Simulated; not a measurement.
# Sr2Ge2O5P, r2SCAN: a self-consistent calculation at fixed positions

Program: an electronic-structure code (development build), plane waves with its own PAW datasets. The cell is a crystal's, with a point defect. It was generated, and needn't be a real material.

## Input

Lengths are in Å, energies in eV and positions fractional. Keys for the starting density, mixing and convergence are left out.

```yaml
crystal:
  lattice:
    - [7.886544, 0.074578, -0.071862]
    - [0.037289, 3.927162, 0.000265]
    - [-0.035931, 0.000265, 3.849004]
  atoms:
    - { symbol: Sr, position: [0.002459, 0.062873, 0.971052] }
    - { symbol: Sr, position: [0.496901, 0.983685, 0.990601] }
    - { symbol: Ge, position: [0.250735, 0.503208, 0.531689] }
    - { symbol: Ge, position: [0.74844, 0.523331, 0.469674] }
    - { symbol: O, position: [0.994095, 0.532088, 0.503226] }
    - { symbol: O, position: [0.505123, 0.461667, 0.513747] }
    - { symbol: P, position: [0.239175, 0.001476, 0.476239] }
    - { symbol: O, position: [0.77758, 0.996453, 0.464649] }
    - { symbol: O, position: [0.249905, 0.501822, 0.996368] }
    - { symbol: O, position: [0.752926, 0.505666, 0.999168] }
kpoints:
  mp_grid: { grid: [3, 5, 5], shift: [0.5, 0.5, 0.5] }
magnetization:
  spin_polarized: false
scf:
  occupations: { method: methfessel_paxton, width: 0.1593 }
  lower_state_search: "off"
hamiltonian:
  pseudopotentials: { kind: paw }
  xc: r2scan
basis:
  ecutwfc: 500
```

## Result

- Free energy: -19318.9799 eV per cell, -1931.8980 eV per atom (its zero depends on the PAW datasets)
- Energy extrapolated to zero smearing: -19318.9809 eV per cell
- Valence electrons: 83
- k-points at the start of the run: 38
- Spin: not polarised

Electrons near each atom are the smooth valence density's integral over a sphere (radii in Å: Sr 1.40, Ge 1.40, O 0.95, P 1.39). The spheres may overlap, only waves up to 11 Å⁻¹ are summed, and the values aren't ionic charges.

| Atom | Electrons |
|---|---|
| Sr 1 | 8.20 |
| Sr 2 | 8.12 |
| Ge 3 | 14.61 |
| Ge 4 | 14.03 |
| O 5 | 5.74 |
| O 6 | 5.74 |
| P 7 | 5.68 |
| O 8 | 5.75 |
| O 9 | 5.79 |
| O 10 | 5.79 |

Long-wave Fourier components of the smooth valence density, as its integral over the cell times exp(-iG·r), in electrons:

| h k l | d, Å | Re | Im |
|---|---|---|---|
| 1 0 0 | 7.885 | 1.27 | 1.48 |
| 2 0 0 | 3.942 | -17.1 | 1.56 |
| 0 1 0 | 3.927 | -22.0 | 0.17 |
| 0 0 1 | 3.849 | -16.9 | 0.68 |
| 1 1 0 | 3.542 | -0.88 | 1.44 |
| 1 -1 0 | 3.489 | 2.25 | 2.51 |
| 1 0 -1 | 3.484 | -5.60 | -2.79 |
| 1 0 1 | 3.434 | 3.93 | -2.52 |
| 2 1 0 | 2.809 | 20.6 | -1.98 |
| 2 0 -1 | 2.780 | 14.3 | -3.36 |
| 2 -1 0 | 2.756 | 20.8 | 4.36 |
| 0 1 1 | 2.749 | 20.1 | -3.26 |
| 0 1 -1 | 2.748 | 18.9 | -1.44 |
| 2 0 1 | 2.729 | 14.6 | 1.37 |

This state isn't known to be the ground state.
